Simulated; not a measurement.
# Rh2Si2Lu, r2SCAN: a self-consistent calculation at fixed positions

Program: an electronic-structure code (development build), plane waves with its own PAW datasets. The cell is a known structure type with other elements put in, at an estimated volume. It was generated, and needn't be a real material.

## Input

Lengths are in Å, energies in eV and positions fractional. Keys for the starting density, mixing and convergence are left out.

```yaml
crystal:
  lattice:
    - [0.0, 4.103539, 0.0]
    - [4.103539, 0.0, 0.0]
    - [2.05177, 2.05177, -4.910451]
  atoms:
    - { symbol: Rh, position: [0.75, 0.25, 0.5] }
    - { symbol: Rh, position: [0.25, 0.75, 0.5] }
    - { symbol: Si, position: [0.37, 0.37, 0.26] }
    - { symbol: Si, position: [0.63, 0.63, 0.74] }
    - { symbol: Lu, position: [0.0, 0.0, 0.0] }
kpoints:
  mp_grid: { grid: [5, 5, 4], shift: [0.0, 0.0, 0.5] }
magnetization:
  spin_polarized: false
scf:
  occupations: { method: fermi_dirac, width: 0.0125 }
  lower_state_search: "off"
hamiltonian:
  pseudopotentials: { kind: paw }
  xc: r2scan
basis:
  ecutwfc: 500
```

## Result

- Free energy: -28857.9538 eV per cell, -5771.5908 eV per atom (its zero depends on the PAW datasets)
- Energy extrapolated to zero smearing: -28857.9528 eV per cell
- Valence electrons: 67
- k-points at the start of the run: 30
- Spin: not polarised

Electrons near each atom are the smooth valence density's integral over a sphere (radii in Å: Rh 1.40, Si 1.40, Lu 1.40). The spheres may overlap, only waves up to 11 Å⁻¹ are summed, and the values aren't ionic charges.

| Atom | Electrons |
|---|---|
| Rh 1 | 16.65 |
| Rh 2 | 16.65 |
| Si 3 | 3.90 |
| Si 4 | 3.90 |
| Lu 5 | 22.74 |

Long-wave Fourier components of the smooth valence density, as its integral over the cell times exp(-iG·r), in electrons:

| h k l | d, Å | Re | Im |
|---|---|---|---|
| 0 0 1 | 4.910 | -7.48 | 0.00 |
| 0 1 0 | 3.786 | 16.8 | 0.00 |
| 1 0 0 | 3.786 | 16.8 | 0.00 |
| 0 1 1 | 3.786 | 16.8 | 0.00 |
| 1 0 1 | 3.786 | 16.8 | 0.00 |
| 1 1 1 | 2.902 | -2.20 | 0.00 |
| 1 -1 0 | 2.902 | -2.20 | 0.00 |
| 0 1 2 | 2.559 | 16.4 | 0.00 |
| 1 0 2 | 2.559 | 16.4 | 0.00 |
| 0 1 -1 | 2.559 | 16.4 | 0.00 |
| 1 0 -1 | 2.559 | 16.4 | 0.00 |
| 1 1 2 | 2.498 | 33.0 | 0.00 |
| 1 -1 1 | 2.498 | 33.0 | 0.00 |
| 1 -1 -1 | 2.498 | 33.0 | 0.00 |

This state isn't known to be the ground state.
